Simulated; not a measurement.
# Ru3B2Ce, PBE: a self-consistent calculation at fixed positions

Program: an electronic-structure code (development build), plane waves with its own PAW datasets. The cell is strained, with displaced atoms. It was generated, and needn't be a real material.

## Input

Lengths are in Å, energies in eV and positions fractional. Keys for the starting density, mixing and convergence are left out.

```yaml
crystal:
  lattice:
    - [5.44649642, -0.00163058, -0.01474296]
    - [-2.72466033, 4.69864098, -0.00315546]
    - [-0.00797833, -0.00657807, 2.96066691]
  atoms:
    - { symbol: Ru, position: [0.5002331, 0.9974311, 0.50414586] }
    - { symbol: Ru, position: [0.50366916, 0.49926006, 0.48509327] }
    - { symbol: Ru, position: [0.00010313, 0.50813181, 0.5034281] }
    - { symbol: B, position: [0.32422301, 0.66164726, 0.99982812] }
    - { symbol: B, position: [0.66560412, 0.33401248, 0.99977601] }
    - { symbol: Ce, position: [0.99132004, 0.00368074, 0.99528089] }
kpoints:
  mp_grid: { grid: [4, 4, 6], shift: [0.5, 0.0, 0.0] }
magnetization:
  spin_polarized: false
scf:
  occupations: { method: fermi_dirac }
  lower_state_search: "off"
hamiltonian:
  pseudopotentials: { kind: paw }
  xc: pbe
basis:
  ecutwfc: 420
```

## Result

- Free energy: -24526.3298 eV per cell, -4087.7216 eV per atom (its zero depends on the PAW datasets)
- Energy extrapolated to zero smearing: -24526.2498 eV per cell
- Valence electrons: 66
- k-points at the start of the run: 48
- Spin: not polarised

Electrons near each atom are the smooth valence density's integral over a sphere (radii in Å: Ru 1.40, B 1.15, Ce 1.40). The spheres may overlap, only waves up to 11 Å⁻¹ are summed, and the values aren't ionic charges.

| Atom | Electrons |
|---|---|
| Ru 1 | 15.66 |
| Ru 2 | 15.67 |
| Ru 3 | 15.70 |
| B 4 | 3.31 |
| B 5 | 3.33 |
| Ce 6 | 9.57 |

Long-wave Fourier components of the smooth valence density, as its integral over the cell times exp(-iG·r), in electrons:

| h k l | d, Å | Re | Im |
|---|---|---|---|
| 1 -1 0 | 4.713 | -7.20 | -0.20 |
| 1 0 0 | 4.711 | -7.08 | 0.68 |
| 0 1 0 | 4.698 | -7.21 | 0.59 |
| 0 0 1 | 2.961 | -21.4 | -0.31 |
| 2 -1 0 | 2.723 | -2.82 | 0.48 |
| 1 -2 0 | 2.716 | -2.86 | 1.86 |
| 1 1 0 | 2.714 | -2.81 | 0.40 |
| 1 0 -1 | 2.514 | 10.1 | -0.87 |
| 1 -1 -1 | 2.510 | 10.1 | 1.76 |
| 0 1 -1 | 2.510 | 10.1 | -1.48 |
| 1 -1 1 | 2.504 | 10.1 | -0.34 |
| 0 1 1 | 2.500 | 9.97 | 0.29 |
| 1 0 1 | 2.499 | 10.1 | 0.76 |
| 2 -2 0 | 2.357 | 23.7 | 0.42 |

This state isn't known to be the ground state.
